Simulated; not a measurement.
# Rb4Li4Sb4, a composed functional: a self-consistent calculation at fixed positions

Program: an electronic-structure code (development build), plane waves with its own PAW datasets. The cell is a known structure type with other elements put in, at an estimated volume. It was generated, and needn't be a real material.

## Input

Lengths are in Å, energies in eV and positions fractional. Keys for the starting density, mixing and convergence are left out.

```yaml
crystal:
  lattice:
    - [8.594789, 0.0, 0.0]
    - [0.0, 5.146338, 0.0]
    - [0.0, 0.0, 9.03406]
  atoms:
    - { symbol: Rb, position: [0.0034, 0.25, 0.2909] }
    - { symbol: Rb, position: [0.4966, 0.75, 0.7909] }
    - { symbol: Rb, position: [0.5034, 0.25, 0.2091] }
    - { symbol: Rb, position: [0.9966, 0.75, 0.7091] }
    - { symbol: Li, position: [0.339, 0.75, 0.4243] }
    - { symbol: Li, position: [0.161, 0.25, 0.9243] }
    - { symbol: Li, position: [0.839, 0.75, 0.0757] }
    - { symbol: Li, position: [0.661, 0.25, 0.5757] }
    - { symbol: Sb, position: [0.2752, 0.25, 0.5927] }
    - { symbol: Sb, position: [0.2248, 0.75, 0.0927] }
    - { symbol: Sb, position: [0.7752, 0.25, 0.9073] }
    - { symbol: Sb, position: [0.7248, 0.75, 0.4073] }
kpoints:
  mp_grid: { grid: [2, 4, 2], shift: [0.0, 0.0, 0.5] }
magnetization:
  spin_polarized: false
scf:
  occupations: { method: fermi_dirac }
  lower_state_search: "off"
hamiltonian:
  pseudopotentials: { kind: paw }
  xc: { exchange: r2scan, correlation: pbe }
basis:
  ecutwfc: 500
```

## Result

- Free energy: -39930.8094 eV per cell, -3327.5674 eV per atom (its zero depends on the PAW datasets)
- Energy extrapolated to zero smearing: -39930.5819 eV per cell
- Valence electrons: 108
- k-points at the start of the run: 6
- Spin: not polarised

Electrons near each atom are the smooth valence density's integral over a sphere (radii in Å: Rb 1.40, Li 1.40, Sb 1.40). The spheres may overlap, only waves up to 11 Å⁻¹ are summed, and the values aren't ionic charges.

| Atom | Electrons |
|---|---|
| Rb 1 | 7.50 |
| Rb 2 | 7.50 |
| Rb 3 | 7.50 |
| Rb 4 | 7.50 |
| Li 5 | 2.41 |
| Li 6 | 2.41 |
| Li 7 | 2.41 |
| Li 8 | 2.41 |
| Sb 9 | 13.04 |
| Sb 10 | 13.04 |
| Sb 11 | 13.04 |
| Sb 12 | 13.04 |

Long-wave Fourier components of the smooth valence density, as its integral over the cell times exp(-iG·r), in electrons:

| h k l | d, Å | Re | Im |
|---|---|---|---|
| 1 0 1 | 6.227 | 4.39 | 0.00 |
| 1 0 -1 | 6.227 | 4.39 | 0.00 |
| 0 0 2 | 4.517 | 2.32 | 0.00 |
| 0 1 1 | 4.472 | 6.13 | 0.00 |
| 0 1 -1 | 4.472 | -6.13 | 0.00 |
| 2 0 0 | 4.297 | -23.7 | 0.00 |
| 1 0 2 | 3.998 | -33.7 | 0.00 |
| 1 0 -2 | 3.998 | 33.7 | 0.00 |
| 1 1 1 | 3.967 | 29.7 | 0.00 |
| 1 1 -1 | 3.967 | 29.7 | 0.00 |
| 1 -1 1 | 3.967 | -29.7 | 0.00 |
| 1 -1 -1 | 3.967 | -29.7 | 0.00 |
| 2 0 1 | 3.881 | -4.91 | 0.00 |
| 2 0 -1 | 3.881 | 4.91 | 0.00 |

This state isn't known to be the ground state.
